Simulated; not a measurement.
# Hg2CdSnF4, a composed functional: a self-consistent calculation at fixed positions

Program: an electronic-structure code (development build), plane waves with its own PAW datasets. The cell is a known structure type with other elements put in, then strained and with its atoms displaced. It was generated, and needn't be a real material.

## Input

Lengths are in Å, energies in eV and positions fractional. Keys for the starting density, mixing and convergence are left out.

```yaml
crystal:
  lattice:
    - [-3.478683, 3.385708, 2.974911]
    - [3.488955, -3.410933, 3.01635]
    - [3.517913, 3.450163, -3.004358]
  atoms:
    - { symbol: Hg, position: [0.482822, 0.032076, 0.525793] }
    - { symbol: Hg, position: [0.00818, 0.494131, 0.494675] }
    - { symbol: Cd, position: [0.529801, 0.509313, 0.008784] }
    - { symbol: Sn, position: [0.999941, 0.994889, 0.027424] }
    - { symbol: F, position: [0.411647, 0.418481, 0.343965] }
    - { symbol: F, position: [0.544756, 0.951323, 0.002212] }
    - { symbol: F, position: [0.01311, 0.034089, 0.608118] }
    - { symbol: F, position: [0.93988, 0.566988, 0.998658] }
kpoints:
  mp_grid: { grid: [3, 2, 2], shift: [0, 0, 0] }
magnetization:
  spin_polarized: false
scf:
  occupations: { method: fermi_dirac, width: 0.052 }
hamiltonian:
  pseudopotentials: { kind: paw }
  xc: { exchange: pbe, correlation: pbe, exx: { coeff: 0.215 } }
basis:
  ecutwfc: 420
```

## Result

The hybrid ran on the mesh above. Its free energy and density were then corrected to a 4×4×4 mesh, by adding the change that a PBE run showed between the two meshes.

- Free energy: -45142.2420 eV per cell, -5642.7802 eV per atom (its zero depends on the PAW datasets)
- Valence electrons: 102
- k-points at the start of the run: 8
- Spin: not polarised

Electrons near each atom are the smooth valence density's integral over a sphere (radii in Å: Hg 1.40, Cd 1.40, Sn 1.40, F 0.96). The spheres may overlap, only waves up to 11 Å⁻¹ are summed, and the values aren't ionic charges.

| Atom | Electrons |
|---|---|
| Hg 1 | 18.48 |
| Hg 2 | 18.47 |
| Cd 3 | 18.49 |
| Sn 4 | 11.96 |
| F 5 | 6.70 |
| F 6 | 6.67 |
| F 7 | 6.65 |
| F 8 | 6.70 |

Long-wave Fourier components of the smooth valence density, as its integral over the cell times exp(-iG·r), in electrons:

| h k l | d, Å | Re | Im |
|---|---|---|---|
| 0 0 1 | 4.921 | -1.15 | -1.98 |
| 1 -1 0 | 4.865 | -1.81 | -5.96 |
| 0 1 0 | 4.561 | -5.18 | -2.42 |
| 1 0 -1 | 4.546 | -6.17 | 7.39 |
| 0 1 -1 | 4.525 | -5.86 | 1.81 |
| 1 0 0 | 4.487 | -4.78 | 0.78 |
| 1 -1 -1 | 3.503 | 33.3 | 4.33 |
| 1 -1 1 | 3.418 | 33.5 | -5.93 |
| 1 1 -1 | 2.995 | 24.3 | -3.11 |
| 1 0 -2 | 2.777 | -4.08 | 10.8 |
| 0 1 1 | 2.775 | -7.10 | 18.5 |
| 1 -2 0 | 2.764 | -4.94 | 6.46 |
| 0 1 -2 | 2.750 | -3.97 | 17.9 |
| 2 -1 -1 | 2.748 | -0.69 | -18.3 |

This state isn't known to be the ground state.
